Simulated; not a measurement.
# Se2Cr2, a composed functional: a self-consistent calculation at fixed positions

Program: an electronic-structure code (development build), plane waves with its own PAW datasets. The cell is a known structure type with other elements put in, at an estimated volume. It was generated, and needn't be a real material.

## Input

Lengths are in Å, energies in eV and positions fractional. Keys for the starting density, mixing and convergence are left out.

```yaml
crystal:
  lattice:
    - [1.815295, 3.14418, 0.0]
    - [-1.815295, 3.14418, 0.0]
    - [0.0, 0.0, 5.939882]
  atoms:
    - { symbol: Se, position: [0.0, 0.0, 0.0], spin: 0.0 }
    - { symbol: Se, position: [0.0, 0.0, 0.5], spin: 0.0 }
    - { symbol: Cr, position: [0.3333, 0.3334, 0.25], spin: 3.0 }
    - { symbol: Cr, position: [0.6666, 0.6667, 0.75], spin: 3.0 }
kpoints:
  mp_grid: { grid: [6, 6, 3], shift: [0, 0, 0] }
magnetization:
  spin_polarized: true
scf:
  occupations: { method: cold, width: 0.1138 }
hamiltonian:
  pseudopotentials: { kind: paw }
  xc:
    exchange: pbe
    correlation: pbe
    exx: { coeff: 0.301, omega: 0.2 }
basis:
  ecutwfc: 420
```

## Result

- Free energy: -17696.1554 eV per cell, -4424.0389 eV per atom (its zero depends on the PAW datasets)
- Energy extrapolated to zero smearing: -17696.1534 eV per cell
- Valence electrons: 60
- k-points at the start of the run: 26
- Spin: collinear
- Total spin moment of the cell: about 8.0 μB

Electrons near each atom are the smooth valence density's integral over a sphere (radii in Å: Se 1.40, Cr 1.40). The spheres may overlap, only waves up to 11 Å⁻¹ are summed, and the values aren't ionic charges. The spin moments are the program's own, from other spheres that don't overlap.

| Atom | Electrons | Spin moment, μB |
|---|---|---|
| Se 1 | 15.34 | -0.22 |
| Se 2 | 15.34 | -0.22 |
| Cr 3 | 13.35 | 3.74 |
| Cr 4 | 13.35 | 3.74 |

Long-wave Fourier components of the smooth valence density, as its integral over the cell times exp(-iG·r), in electrons:

| h k l | d, Å | Re | Im |
|---|---|---|---|
| 0 1 0 | 3.144 | 12.8 | 0.00 |
| 1 0 0 | 3.144 | 12.8 | 0.00 |
| 1 1 0 | 3.144 | 12.8 | 0.00 |
| 0 0 2 | 2.970 | 2.98 | 0.00 |
| 0 1 1 | 2.779 | -15.6 | 0.01 |
| 0 1 -1 | 2.779 | 15.6 | -0.01 |
| 1 0 1 | 2.779 | -15.6 | -0.01 |
| 1 0 -1 | 2.779 | 15.6 | 0.01 |
| 1 1 1 | 2.779 | 15.6 | 0.00 |
| 1 1 -1 | 2.779 | -15.6 | 0.00 |
| 0 1 2 | 2.159 | 24.0 | 0.00 |
| 0 1 -2 | 2.159 | 24.0 | 0.00 |
| 1 0 2 | 2.159 | 24.0 | 0.00 |
| 1 0 -2 | 2.159 | 24.0 | 0.00 |

This state isn't known to be the ground state.
